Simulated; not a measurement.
# Li2Cd2I2Se4S, a composed functional: a self-consistent calculation at fixed positions

Program: an electronic-structure code (development build), plane waves with its own PAW datasets. The cell is a crystal's, with a point defect. It was generated, and needn't be a real material.

## Input

Lengths are in Å, energies in eV and positions fractional. Keys for the starting density, mixing and convergence are left out.

```yaml
crystal:
  lattice:
    - [-0.002777, 4.215255, -0.001676]
    - [6.785166, -2.112152, 0.011292]
    - [0.139901, 0.003972, -10.189618]
  atoms:
    - { symbol: Li, position: [0.288998, 0.57236, 0.319542] }
    - { symbol: Li, position: [0.707367, 0.431032, 0.691613] }
    - { symbol: Cd, position: [0.002176, 0.981768, 0.512592] }
    - { symbol: Cd, position: [0.983912, 0.980164, 0.998936] }
    - { symbol: I, position: [0.347145, 0.720312, 0.929533] }
    - { symbol: I, position: [0.629441, 0.280177, 0.063948] }
    - { symbol: Se, position: [0.888445, 0.84773, 0.260697] }
    - { symbol: Se, position: [0.073926, 0.16538, 0.7462] }
    - { symbol: Se, position: [0.357993, 0.719291, 0.564085] }
    - { symbol: Se, position: [0.681504, 0.273389, 0.438227] }
    - { symbol: S, position: [0.82683, 0.60729, 0.072367] }
kpoints:
  mp_grid: { grid: [5, 3, 2], shift: [0.5, 0.5, 0.0] }
magnetization:
  spin_polarized: false
scf:
  occupations: { method: fermi_dirac, width: 0.0443 }
  lower_state_search: "off"
hamiltonian:
  pseudopotentials: { kind: paw }
  xc: { exchange: r2scan, correlation: pbesol }
total_charge: -1
basis:
  ecutwfc: 500
```

## Result

- Free energy: -54879.1606 eV per cell, -4989.0146 eV per atom (its zero depends on the PAW datasets)
- Energy extrapolated to zero smearing: -54879.1365 eV per cell
- Valence electrons: 151
- k-points at the start of the run: 16
- Spin: not polarised

Electrons near each atom are the smooth valence density's integral over a sphere (radii in Å: Li 1.40, Cd 1.40, I 1.40, Se 1.40, S 1.32). The spheres may overlap, only waves up to 11 Å⁻¹ are summed, and the values aren't ionic charges.

| Atom | Electrons |
|---|---|
| Li 1 | 2.41 |
| Li 2 | 2.36 |
| Cd 3 | 18.61 |
| Cd 4 | 18.73 |
| I 5 | 15.23 |
| I 6 | 15.28 |
| Se 7 | 14.99 |
| Se 8 | 15.00 |
| Se 9 | 14.98 |
| Se 10 | 14.89 |
| S 11 | 5.61 |

Long-wave Fourier components of the smooth valence density, as its integral over the cell times exp(-iG·r), in electrons:

| h k l | d, Å | Re | Im |
|---|---|---|---|
| 0 0 1 | 10.190 | 2.16 | 0.22 |
| 0 1 0 | 6.783 | 33.0 | 6.74 |
| 0 1 1 | 5.679 | 1.91 | 4.00 |
| 0 1 -1 | 5.615 | -7.27 | 0.47 |
| 0 0 2 | 5.095 | 43.6 | -4.00 |
| 0 1 2 | 4.098 | 10.4 | 5.94 |
| 0 1 -2 | 4.050 | 13.0 | 4.05 |
| 1 -1 0 | 4.027 | 19.2 | -0.59 |
| 1 0 0 | 4.024 | 24.1 | 7.52 |
| 1 -1 -1 | 3.749 | 24.4 | -4.73 |
| 1 0 1 | 3.748 | 26.2 | 3.16 |
| 1 -1 1 | 3.741 | -18.2 | -5.57 |
| 1 0 -1 | 3.737 | -27.7 | 0.38 |
| 0 0 3 | 3.397 | 5.61 | 0.66 |

This state isn't known to be the ground state.
